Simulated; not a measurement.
# Sb2Au2Sr2, r2SCAN: a self-consistent calculation at fixed positions

Program: an electronic-structure code (development build), plane waves with its own PAW datasets. The cell is a crystal's, with a point defect. It was generated, and needn't be a real material.

## Input

Lengths are in Å, energies in eV and positions fractional. Keys for the starting density, mixing and convergence are left out.

```yaml
crystal:
  lattice:
    - [2.396133, 4.123292, 0.000713]
    - [-2.410636, 4.131666, -0.011228]
    - [0.022226, -0.0113, 8.995251]
  atoms:
    - { symbol: Sb, position: [0.014947, 0.965747, 0.00453] }
    - { symbol: Au, position: [0.985869, 0.990131, 0.483215] }
    - { symbol: Sr, position: [0.334785, 0.301701, 0.250413] }
    - { symbol: Sr, position: [0.658052, 0.665058, 0.745481] }
    - { symbol: Au, position: [0.358147, 0.308906, 0.755337] }
    - { symbol: Sb, position: [0.671736, 0.655814, 0.245808] }
kpoints:
  mp_grid: { grid: [4, 4, 2], shift: [0.0, 0.5, 0.0] }
magnetization:
  spin_polarized: false
scf:
  occupations: { method: fermi_dirac }
  lower_state_search: "off"
hamiltonian:
  pseudopotentials: { kind: paw }
  xc: r2scan
basis:
  ecutwfc: 500
```

## Result

- Free energy: -46435.2251 eV per cell, -7739.2042 eV per atom (its zero depends on the PAW datasets)
- Energy extrapolated to zero smearing: -46435.1494 eV per cell
- Valence electrons: 88
- k-points at the start of the run: 16
- Spin: not polarised

Electrons near each atom are the smooth valence density's integral over a sphere (radii in Å: Sb 1.40, Au 1.40, Sr 1.40). The spheres may overlap, only waves up to 11 Å⁻¹ are summed, and the values aren't ionic charges.

| Atom | Electrons |
|---|---|
| Sb 1 | 12.96 |
| Au 2 | 17.71 |
| Sr 3 | 8.28 |
| Sr 4 | 8.16 |
| Au 5 | 17.92 |
| Sb 6 | 13.23 |

Long-wave Fourier components of the smooth valence density, as the integral over the cell of the density times exp(-iG·r), in electrons:

| h k l | d, Å | Re | Im |
|---|---|---|---|
| 0 0 1 | 8.995 | -3.21 | 1.65 |
| 0 0 2 | 4.498 | -13.7 | 2.59 |
| 0 1 0 | 4.160 | 8.80 | -1.84 |
| 1 0 0 | 4.147 | 4.58 | -1.58 |
| 1 1 0 | 4.128 | 6.10 | 5.64 |
| 0 1 -1 | 3.784 | -15.3 | 3.11 |
| 1 0 1 | 3.771 | 6.62 | -8.23 |
| 0 1 1 | 3.768 | 7.49 | -0.99 |
| 1 0 -1 | 3.762 | -14.0 | 3.32 |
| 1 1 -1 | 3.755 | 7.93 | 2.00 |
| 1 1 1 | 3.748 | -15.1 | -3.04 |
| 0 1 -2 | 3.062 | 32.4 | 4.58 |
| 1 0 2 | 3.054 | 38.3 | 3.47 |
| 0 1 2 | 3.046 | 34.9 | 8.80 |

This state isn't known to be the ground state.
